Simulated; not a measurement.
# GaV4Se8Al, BLYP: a self-consistent calculation at fixed positions

Program: an electronic-structure code (development build), plane waves with its own PAW datasets. The cell is a crystal's, with a point defect. It was generated, and needn't be a real material.

## Input

Lengths are in Å, energies in eV and positions fractional. Keys for the starting density, mixing and convergence are left out.

```yaml
crystal:
  lattice:
    - [0.060914, 5.072298, 5.072295]
    - [5.159895, 0.053598, 5.079611]
    - [5.259854, 5.179574, -0.046362]
  atoms:
    - { symbol: Ga, position: [0.010255, 0.001847, 0.003102] }
    - { symbol: V, position: [0.618015, 0.616101, 0.579702] }
    - { symbol: V, position: [0.19463, 0.593184, 0.587634] }
    - { symbol: V, position: [0.590307, 0.598663, 0.186819] }
    - { symbol: V, position: [0.587711, 0.161187, 0.602675] }
    - { symbol: Se, position: [0.364042, 0.330239, 0.39546] }
    - { symbol: Se, position: [0.902092, 0.348623, 0.385615] }
    - { symbol: Se, position: [0.394832, 0.354337, 0.892884] }
    - { symbol: Se, position: [0.338908, 0.90588, 0.370601] }
    - { symbol: Se, position: [0.859835, 0.875336, 0.852514] }
    - { symbol: Se, position: [0.399904, 0.861855, 0.875811] }
    - { symbol: Se, position: [0.885455, 0.86328, 0.396846] }
    - { symbol: Se, position: [0.860436, 0.410999, 0.874033] }
    - { symbol: Al, position: [0.660013, 0.995956, 0.198809] }
kpoints:
  mp_grid: { grid: [3, 3, 3], shift: [0.0, 0.0, 0.5] }
magnetization:
  spin_polarized: false
scf:
  occupations: { method: fermi_dirac }
  lower_state_search: "off"
hamiltonian:
  pseudopotentials: { kind: paw }
  xc: blyp
basis:
  ecutwfc: 420
```

## Result

- Free energy: -59855.3155 eV per cell, -4275.3797 eV per atom (its zero depends on the PAW datasets)
- Energy extrapolated to zero smearing: -59855.1342 eV per cell
- Valence electrons: 196
- k-points at the start of the run: 14
- Spin: not polarised

Electrons near each atom are the smooth valence density's integral over a sphere (radii in Å: Ga 1.40, V 1.40, Se 1.40, Al 1.40). The spheres may overlap, only waves up to 11 Å⁻¹ are summed, and the values aren't ionic charges.

| Atom | Electrons |
|---|---|
| Ga 1 | 12.57 |
| V 2 | 12.19 |
| V 3 | 12.26 |
| V 4 | 12.14 |
| V 5 | 12.41 |
| Se 6 | 15.37 |
| Se 7 | 15.09 |
| Se 8 | 15.07 |
| Se 9 | 15.35 |
| Se 10 | 15.12 |
| Se 11 | 15.22 |
| Se 12 | 15.36 |
| Se 13 | 15.13 |
| Al 14 | 2.66 |

Long-wave Fourier components of the smooth valence density, as its integral over the cell times exp(-iG·r), in electrons:

| h k l | d, Å | Re | Im |
|---|---|---|---|
| 0 0 1 | 6.016 | -15.5 | 9.14 |
| 1 1 1 | 5.943 | -8.30 | -16.4 |
| 0 1 0 | 5.862 | -3.33 | 7.28 |
| 1 0 0 | 5.850 | -12.4 | 9.45 |
| 0 1 1 | 5.177 | 11.1 | -0.37 |
| 1 1 0 | 5.099 | 9.22 | 0.29 |
| 1 0 1 | 5.097 | 5.10 | 1.63 |
| 1 1 2 | 3.690 | 14.3 | -1.71 |
| 1 0 -1 | 3.646 | 12.2 | 6.14 |
| 0 1 -1 | 3.624 | 11.6 | 3.88 |
| 1 2 1 | 3.620 | 13.5 | -2.24 |
| 2 1 1 | 3.586 | 10.4 | 0.38 |
| 1 -1 0 | 3.577 | 13.9 | -5.81 |
| 0 1 2 | 3.150 | 12.1 | 8.87 |

This state isn't known to be the ground state.
